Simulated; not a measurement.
# CrF5Mg, PBEsol with spin-orbit coupling: a self-consistent calculation at fixed positions

Program: an electronic-structure code (development build), plane waves with its own PAW datasets. The cell is a crystal's, with a point defect. It was generated, and needn't be a real material.

## Input

Lengths are in Å, energies in eV and positions fractional. Keys for the starting density, mixing and convergence are left out.

```yaml
crystal:
  lattice:
    - [5.180093, -0.02453, 0.006684]
    - [-2.61129, 4.536212, -0.055157]
    - [0.019914, -3.067448, 4.531021]
  atoms:
    - { symbol: Cr, position: [0.985747, 0.971968, 0.995564], spin: 3, spin_axis: [-0.70809, 0.51441, 0.48372] }
    - { symbol: F, position: [0.208274, 0.891903, 0.731935] }
    - { symbol: F, position: [0.828371, 0.116052, 0.727539] }
    - { symbol: F, position: [0.690772, 0.524649, 0.727562] }
    - { symbol: F, position: [0.13551, 0.924828, 0.242996] }
    - { symbol: F, position: [0.349716, 0.51148, 0.251175] }
    - { symbol: Mg, position: [0.511577, 0.057837, 0.547286] }
kpoints:
  mp_grid: { grid: [4, 5, 4], shift: [0.5, 0.0, 0.0] }
magnetization:
  noncollinear: true
  spin_orbit: true
scf:
  occupations: { method: fermi_dirac, width: 0.145 }
hamiltonian:
  pseudopotentials: { kind: paw_fr }
  xc: pbesol
basis:
  ecutwfc: 420
```

## Result

- Free energy: -9267.5952 eV per cell, -1323.9422 eV per atom (its zero depends on the PAW datasets)
- Energy extrapolated to zero smearing: -9267.5709 eV per cell
- Valence electrons: 59
- k-points at the start of the run: 80
- Spin: spinor wavefunctions
- Total spin moment of the cell: about (-2.1, 2.1, 0.5) μB

Electrons near each atom are the smooth valence density's integral over a sphere (radii in Å: Cr 1.40, F 0.96, Mg 1.40). The spheres may overlap, only waves up to 11 Å⁻¹ are summed, and the values aren't ionic charges. The spin moments are the program's own, under a smooth weight round each atom that overlaps its neighbours', so an atom can show some of a neighbour's spin and they needn't add up to the total.

| Atom | Electrons | Spin moment (x, y, z), μB |
|---|---|---|
| Cr 1 | 14.47 | -1.76, 1.78, 0.42 |
| F 2 | 6.73 | -0.13, 0.14, 0.03 |
| F 3 | 6.74 | -0.03, 0.03, 0.01 |
| F 4 | 6.84 | -0.23, 0.23, 0.06 |
| F 5 | 6.75 | -0.21, 0.22, 0.05 |
| F 6 | 6.67 | -0.07, 0.07, 0.02 |
| Mg 7 | 10.51 | -0.01, 0.01, 0.00 |

Long-wave Fourier components of the smooth valence density, as its integral over the cell times exp(-iG·r), in electrons:

| h k l | d, Å | Re | Im |
|---|---|---|---|
| 0 0 1 | 4.496 | 1.08 | 9.05 |
| 0 1 -1 | 4.318 | 0.10 | -2.03 |
| 1 -1 0 | 4.263 | 7.26 | -9.00 |
| 1 0 0 | 4.237 | 5.69 | -3.04 |
| 1 -1 1 | 3.774 | 22.1 | -6.11 |
| 1 0 -1 | 3.746 | 32.3 | -0.57 |
| 0 1 0 | 3.717 | 19.6 | 2.96 |
| 0 1 -2 | 2.733 | 13.0 | 0.36 |
| 1 -1 -1 | 2.684 | 10.7 | 7.66 |
| 1 0 1 | 2.681 | 2.28 | -0.90 |
| 1 -2 1 | 2.617 | 2.05 | -8.92 |
| 1 1 -1 | 2.595 | 5.61 | -0.23 |
| 2 -1 0 | 2.590 | 7.28 | -1.36 |
| 1 -1 2 | 2.329 | -2.48 | 5.94 |

This state isn't known to be the ground state.
